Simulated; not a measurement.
# Yb2Ge4Ca4, a composed functional: a self-consistent calculation at fixed positions

Program: an electronic-structure code (development build), plane waves with its own PAW datasets. The cell is a slab in vacuum. It was generated, and needn't be a real material.

## Input

Lengths are in Å, energies in eV and positions fractional. Keys for the starting density, mixing and convergence are left out.

```yaml
crystal:
  lattice:
    - [10.99381, 0.0, 0.0]
    - [0.103393, 4.677848, 0.0]
    - [0.0, 0.0, 20.10404675]
  atoms:
    - { symbol: Yb, position: [0.730125, 0.225788, 0.42280045] }
    - { symbol: Yb, position: [0.202985, 0.749571, 0.56821553] }
    - { symbol: Ge, position: [0.131045, 0.156974, 0.45988473] }
    - { symbol: Ge, position: [0.604871, 0.697122, 0.57272537] }
    - { symbol: Ge, position: [0.374318, 0.251398, 0.44496744] }
    - { symbol: Ge, position: [0.864647, 0.771784, 0.5511569] }
    - { symbol: Ca, position: [0.490767, 0.739786, 0.4502704] }
    - { symbol: Ca, position: [0.008288, 0.211869, 0.57719955] }
    - { symbol: Ca, position: [0.000978, 0.751387, 0.43181238] }
    - { symbol: Ca, position: [0.48722, 0.245725, 0.53859571] }
kpoints:
  mp_grid: { grid: [2, 4, 1], shift: [0.0, 0.0, 0.0] }
magnetization:
  spin_polarized: false
scf:
  occupations: { method: fermi_dirac, width: 0.0337 }
  lower_state_search: "off"
hamiltonian:
  pseudopotentials: { kind: paw }
  xc: { exchange: slater, correlation: lyp }
efield:
  axis: 3
  dipole_correction: true
  amplitude: -0.133
basis:
  ecutwfc: 420
```

## Result

- Free energy: -50659.7656 eV per cell, -5065.9766 eV per atom (its zero depends on the PAW datasets)
- Energy extrapolated to zero smearing: -50659.7428 eV per cell
- Valence electrons: 144
- k-points at the start of the run: 6
- Spin: not polarised

Electrons near each atom are the smooth valence density's integral over a sphere (radii in Å: Yb 1.40, Ge 1.40, Ca 1.40). The spheres may overlap, only waves up to 11 Å⁻¹ are summed, and the values aren't ionic charges.

| Atom | Electrons |
|---|---|
| Yb 1 | 21.94 |
| Yb 2 | 22.02 |
| Ge 3 | 12.96 |
| Ge 4 | 12.76 |
| Ge 5 | 13.09 |
| Ge 6 | 12.74 |
| Ca 7 | 8.74 |
| Ca 8 | 8.62 |
| Ca 9 | 8.60 |
| Ca 10 | 8.94 |

Long-wave Fourier components of the smooth valence density, as its integral over the cell times exp(-iG·r), in electrons:

| h k l | d, Å | Re | Im |
|---|---|---|---|
| 0 0 1 | 20.104 | -131 | 1.07 |
| 1 0 0 | 10.991 | 1.67 | -2.10 |
| 0 0 2 | 10.052 | 96.5 | -1.67 |
| 1 0 1 | 9.644 | 5.95 | 7.28 |
| 1 0 -1 | 9.644 | -8.28 | -1.09 |
| 1 0 2 | 7.418 | -11.6 | -13.0 |
| 1 0 -2 | 7.418 | 11.3 | 1.74 |
| 0 0 3 | 6.701 | -49.8 | 1.59 |
| 1 0 3 | 5.722 | 13.1 | 17.3 |
| 1 0 -3 | 5.722 | -9.71 | -0.37 |
| 2 0 0 | 5.496 | -5.18 | -15.2 |
| 2 0 1 | 5.301 | 9.06 | 16.4 |
| 2 0 -1 | 5.301 | -1.49 | 9.96 |
| 0 0 4 | 5.026 | 2.41 | -0.84 |

This state isn't known to be the ground state.
